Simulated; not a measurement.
# Ag2F8Au2, PBE: a self-consistent calculation at fixed positions

Program: an electronic-structure code (development build), plane waves with its own PAW datasets. The cell is strained, with displaced atoms. It was generated, and needn't be a real material.

## Input

Lengths are in Å, energies in eV and positions fractional. Keys for the starting density, mixing and convergence are left out.

```yaml
crystal:
  lattice:
    - [0.001538, 5.880987, 0.051076]
    - [5.863149, 0.001538, -0.002696]
    - [2.934861, 2.893561, -5.430477]
  atoms:
    - { symbol: Ag, position: [0.238688, 0.244766, 0.505371] }
    - { symbol: Ag, position: [0.744559, 0.742318, 0.506383] }
    - { symbol: F, position: [0.538499, 0.045964, 0.24085] }
    - { symbol: F, position: [0.043022, 0.203865, 0.255784] }
    - { symbol: F, position: [0.221663, 0.713424, 0.234552] }
    - { symbol: F, position: [0.722345, 0.550165, 0.24017] }
    - { symbol: F, position: [0.946837, 0.777287, 0.774716] }
    - { symbol: F, position: [0.449964, 0.949335, 0.763341] }
    - { symbol: F, position: [0.277168, 0.440041, 0.775594] }
    - { symbol: F, position: [0.791092, 0.288894, 0.75307] }
    - { symbol: Au, position: [0.49239, 0.991812, 0.006107] }
    - { symbol: Au, position: [0.002684, 0.510018, 0.996077] }
kpoints:
  mp_grid: { grid: [4, 4, 4], shift: [0.0, 0.5, 0.5] }
magnetization:
  spin_polarized: false
scf:
  occupations: { method: fermi_dirac }
  lower_state_search: "off"
hamiltonian:
  pseudopotentials: { kind: paw }
  xc: pbe
basis:
  ecutwfc: 420
```

## Result

- Free energy: -47937.0448 eV per cell, -3994.7537 eV per atom (its zero depends on the PAW datasets)
- Energy extrapolated to zero smearing: -47937.0448 eV per cell
- Valence electrons: 132
- k-points at the start of the run: 32
- Spin: not polarised

Electrons near each atom are the smooth valence density's integral over a sphere (radii in Å: Ag 1.40, F 0.96, Au 1.40). The spheres may overlap, only waves up to 11 Å⁻¹ are summed, and the values aren't ionic charges.

| Atom | Electrons |
|---|---|
| Ag 1 | 17.70 |
| Ag 2 | 17.69 |
| F 3 | 6.72 |
| F 4 | 6.66 |
| F 5 | 6.75 |
| F 6 | 6.71 |
| F 7 | 6.78 |
| F 8 | 6.71 |
| F 9 | 6.72 |
| F 10 | 6.66 |
| Au 11 | 18.51 |
| Au 12 | 18.59 |

Long-wave Fourier components of the smooth valence density, as the integral over the cell of the density times exp(-iG·r), in electrons:

| h k l | d, Å | Re | Im |
|---|---|---|---|
| 0 0 1 | 5.454 | 2.80 | 0.85 |
| 1 0 0 | 5.214 | 1.11 | -1.13 |
| 0 1 1 | 5.166 | 0.16 | 1.58 |
| 0 1 0 | 5.162 | -0.14 | 1.71 |
| 1 0 1 | 5.139 | -1.18 | -0.39 |
| 1 1 1 | 4.153 | -10.9 | 2.08 |
| 1 -1 0 | 4.151 | -10.6 | -0.42 |
| 1 -1 -1 | 3.324 | -52.3 | -2.38 |
| 1 1 0 | 3.323 | -53.8 | -3.92 |
| 1 1 2 | 3.286 | -52.0 | -0.33 |
| 1 -1 1 | 3.283 | -52.2 | -0.25 |
| 1 0 -1 | 3.117 | -0.41 | -2.67 |
| 0 1 2 | 3.091 | 0.07 | 0.03 |
| 0 1 -1 | 3.089 | -0.65 | 4.04 |

This state isn't known to be the ground state.
